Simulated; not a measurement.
# TeFe2MgO12, a composed functional: a self-consistent calculation at fixed positions

Program: an electronic-structure code (development build), plane waves with its own PAW datasets. The cell is a known structure type with other elements put in, at an estimated volume. It was generated, and needn't be a real material.

## Input

Lengths are in Å, energies in eV and positions fractional. Keys for the starting density, mixing and convergence are left out.

```yaml
crystal:
  lattice:
    - [2.682856, 4.646842, 0.0]
    - [-2.682856, 4.646842, 0.0]
    - [0.0, 0.0, 9.809886]
  atoms:
    - { symbol: Te, position: [0.0, 0.0, 0.0] }
    - { symbol: Fe, position: [0.33333, 0.33334, 0.0], spin: 4.0 }
    - { symbol: Fe, position: [0.66667, 0.66666, 0.0], spin: -4.0 }
    - { symbol: Mg, position: [0.0, 0.0, 0.5] }
    - { symbol: O, position: [0.307, 0.693, 0.1045] }
    - { symbol: O, position: [0.0, 0.307, 0.1045] }
    - { symbol: O, position: [0.693, 0.0, 0.1045] }
    - { symbol: O, position: [0.0, 0.693, 0.8955] }
    - { symbol: O, position: [0.693, 0.307, 0.8955] }
    - { symbol: O, position: [0.307, 0.0, 0.8955] }
    - { symbol: O, position: [0.307, 0.693, 0.3769] }
    - { symbol: O, position: [0.0, 0.307, 0.3769] }
    - { symbol: O, position: [0.693, 0.0, 0.3769] }
    - { symbol: O, position: [0.0, 0.693, 0.6231] }
    - { symbol: O, position: [0.693, 0.307, 0.6231] }
    - { symbol: O, position: [0.307, 0.0, 0.6231] }
kpoints:
  mp_grid: { grid: [4, 4, 2], shift: [0.0, 0.0, 0.0] }
magnetization:
  spin_polarized: true
scf:
  occupations: { method: fermi_dirac }
hamiltonian:
  pseudopotentials: { kind: paw }
  xc:
    exchange: { pbe: { weight: 1.0, kappa: 0.961, mu: 0.1754 } }
    correlation: lda
basis:
  ecutwfc: 420
```

## Result

- Free energy: -24756.0062 eV per cell, -1547.2504 eV per atom (its zero depends on the PAW datasets)
- Energy extrapolated to zero smearing: -24755.8872 eV per cell
- Valence electrons: 130
- k-points at the start of the run: 8
- Spin: collinear
- Total spin moment of the cell: about -10.1 μB

Electrons near each atom are the smooth valence density's integral over a sphere (radii in Å: Te 1.40, Fe 1.40, Mg 1.40, O 0.95). The spheres may overlap, only waves up to 11 Å⁻¹ are summed, and the values aren't ionic charges. The spin moments are the program's own, from other spheres that don't overlap.

| Atom | Electrons | Spin moment, μB |
|---|---|---|
| Te 1 | 15.27 | 0.00 |
| Fe 2 | 15.30 | 3.68 |
| Fe 3 | 15.30 | -3.71 |
| Mg 4 | 9.82 | 0.01 |
| O 5 | 5.69 | -0.03 |
| O 6 | 5.69 | -0.03 |
| O 7 | 5.69 | -0.03 |
| O 8 | 5.69 | -0.03 |
| O 9 | 5.69 | -0.03 |
| O 10 | 5.69 | -0.03 |
| O 11 | 5.17 | -1.45 |
| O 12 | 5.17 | -1.45 |
| O 13 | 5.17 | -1.45 |
| O 14 | 5.17 | -1.45 |
| O 15 | 5.17 | -1.45 |
| O 16 | 5.17 | -1.45 |

Long-wave Fourier components of the smooth valence density, as its integral over the cell times exp(-iG·r), in electrons:

| h k l | d, Å | Re | Im |
|---|---|---|---|
| 0 0 1 | 9.810 | 38.6 | 0.00 |
| 0 0 2 | 4.905 | 56.7 | 0.00 |
| 0 1 0 | 4.647 | 13.2 | 0.00 |
| 1 0 0 | 4.647 | 13.2 | 0.00 |
| 1 1 0 | 4.647 | 13.2 | 0.00 |
| 0 1 1 | 4.199 | -9.22 | 0.00 |
| 0 1 -1 | 4.199 | -9.22 | 0.00 |
| 1 0 1 | 4.199 | -9.22 | 0.00 |
| 1 0 -1 | 4.199 | -9.22 | 0.00 |
| 1 1 1 | 4.199 | -9.22 | 0.00 |
| 1 1 -1 | 4.199 | -9.22 | 0.00 |
| 0 1 2 | 3.373 | 6.49 | 0.00 |
| 0 1 -2 | 3.373 | 6.49 | 0.00 |
| 1 0 2 | 3.373 | 6.49 | 0.00 |

This state isn't known to be the ground state.
